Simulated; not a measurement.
# Cd2Ti4O8, PBE +U: a self-consistent calculation at fixed positions

Program: an electronic-structure code (development build), plane waves with its own PAW datasets. The cell is a known structure type with other elements put in, at an estimated volume. It was generated, and needn't be a real material.

## Input

Lengths are in Å, energies in eV and positions fractional. Keys for the starting density, mixing and convergence are left out.

```yaml
crystal:
  lattice:
    - [0.0, 4.4712858, 4.4712858]
    - [4.4712858, 0.0, 4.4712858]
    - [4.4712858, 4.4712858, 0.0]
  atoms:
    - { symbol: Cd, position: [0.0, 0.0, 0.0], spin: 0.0 }
    - { symbol: Cd, position: [0.25, 0.25, 0.25], spin: 0.0 }
    - { symbol: Ti, position: [0.625, 0.625, 0.625], spin: 1.0 }
    - { symbol: Ti, position: [0.125, 0.625, 0.625], spin: 1.0 }
    - { symbol: Ti, position: [0.625, 0.625, 0.125], spin: -1.0 }
    - { symbol: Ti, position: [0.625, 0.125, 0.625], spin: -1.0 }
    - { symbol: O, position: [0.3912, 0.3912, 0.3912], spin: 0.0 }
    - { symbol: O, position: [0.4236, 0.8588, 0.8588], spin: 0.0 }
    - { symbol: O, position: [0.3912, 0.3912, 0.8264], spin: 0.0 }
    - { symbol: O, position: [0.8588, 0.4236, 0.8588], spin: 0.0 }
    - { symbol: O, position: [0.8264, 0.3912, 0.3912], spin: 0.0 }
    - { symbol: O, position: [0.8588, 0.8588, 0.8588], spin: 0.0 }
    - { symbol: O, position: [0.3912, 0.8264, 0.3912], spin: 0.0 }
    - { symbol: O, position: [0.8588, 0.8588, 0.4236], spin: 0.0 }
kpoints:
  mp_grid: { grid: [4, 4, 4], shift: [0.0, 0.0, 0.0] }
magnetization:
  spin_polarized: true
scf:
  occupations: { method: fermi_dirac }
hamiltonian:
  pseudopotentials: { kind: paw }
  xc: pbe
  hubbard: { projectors: atomic, sites: [{ species: Ti, l: d, u_eff: 4.58 }] }
basis:
  ecutwfc: 420
```

## Result

- Free energy: -31043.1171 eV per cell, -2217.3655 eV per atom (its zero depends on the PAW datasets)
- Energy extrapolated to zero smearing: -31043.1164 eV per cell
- Valence electrons: 136
- k-points at the start of the run: 36 (the crystal's symmetry wasn't imposed)
- Spin: collinear
- Total spin moment of the cell: about 0.0 μB

Electrons near each atom are the smooth valence density's integral over a sphere (radii in Å: Cd 1.40, Ti 1.40, O 0.95). The spheres may overlap, only waves up to 11 Å⁻¹ are summed, and the values aren't ionic charges. The spin moments are the program's own, from other spheres that don't overlap.

| Atom | Electrons | Spin moment, μB |
|---|---|---|
| Cd 1 | 18.78 | 0.00 |
| Cd 2 | 18.78 | 0.00 |
| Ti 3 | 11.18 | 0.74 |
| Ti 4 | 11.18 | 0.74 |
| Ti 5 | 11.18 | -0.74 |
| Ti 6 | 11.18 | -0.74 |
| O 7 | 5.73 | 0.01 |
| O 8 | 5.73 | -0.01 |
| O 9 | 5.73 | 0.01 |
| O 10 | 5.73 | -0.01 |
| O 11 | 5.73 | -0.01 |
| O 12 | 5.73 | 0.01 |
| O 13 | 5.73 | -0.01 |
| O 14 | 5.73 | 0.01 |

Long-wave Fourier components of the smooth valence density, as its integral over the cell times exp(-iG·r), in electrons:

| h k l | d, Å | Re | Im |
|---|---|---|---|
| 0 0 1 | 5.163 | -1.36 | 1.36 |
| 0 1 0 | 5.163 | -1.36 | 1.36 |
| 1 0 0 | 5.163 | -1.36 | 1.36 |
| 1 1 1 | 5.163 | -1.36 | -1.36 |
| 0 1 -1 | 3.162 | 29.2 | 0.00 |
| 1 0 -1 | 3.162 | 29.3 | 0.00 |
| 1 1 2 | 3.162 | 29.2 | 0.00 |
| 1 -1 0 | 3.162 | 29.2 | 0.00 |
| 1 2 1 | 3.162 | 29.3 | 0.00 |
| 2 1 1 | 3.162 | 29.2 | 0.00 |
| 0 1 2 | 2.696 | 20.6 | 20.6 |
| 0 2 1 | 2.696 | 20.6 | 20.6 |
| 1 0 2 | 2.696 | 20.6 | 20.6 |
| 1 1 -1 | 2.696 | 20.6 | -20.6 |

This state isn't known to be the ground state.
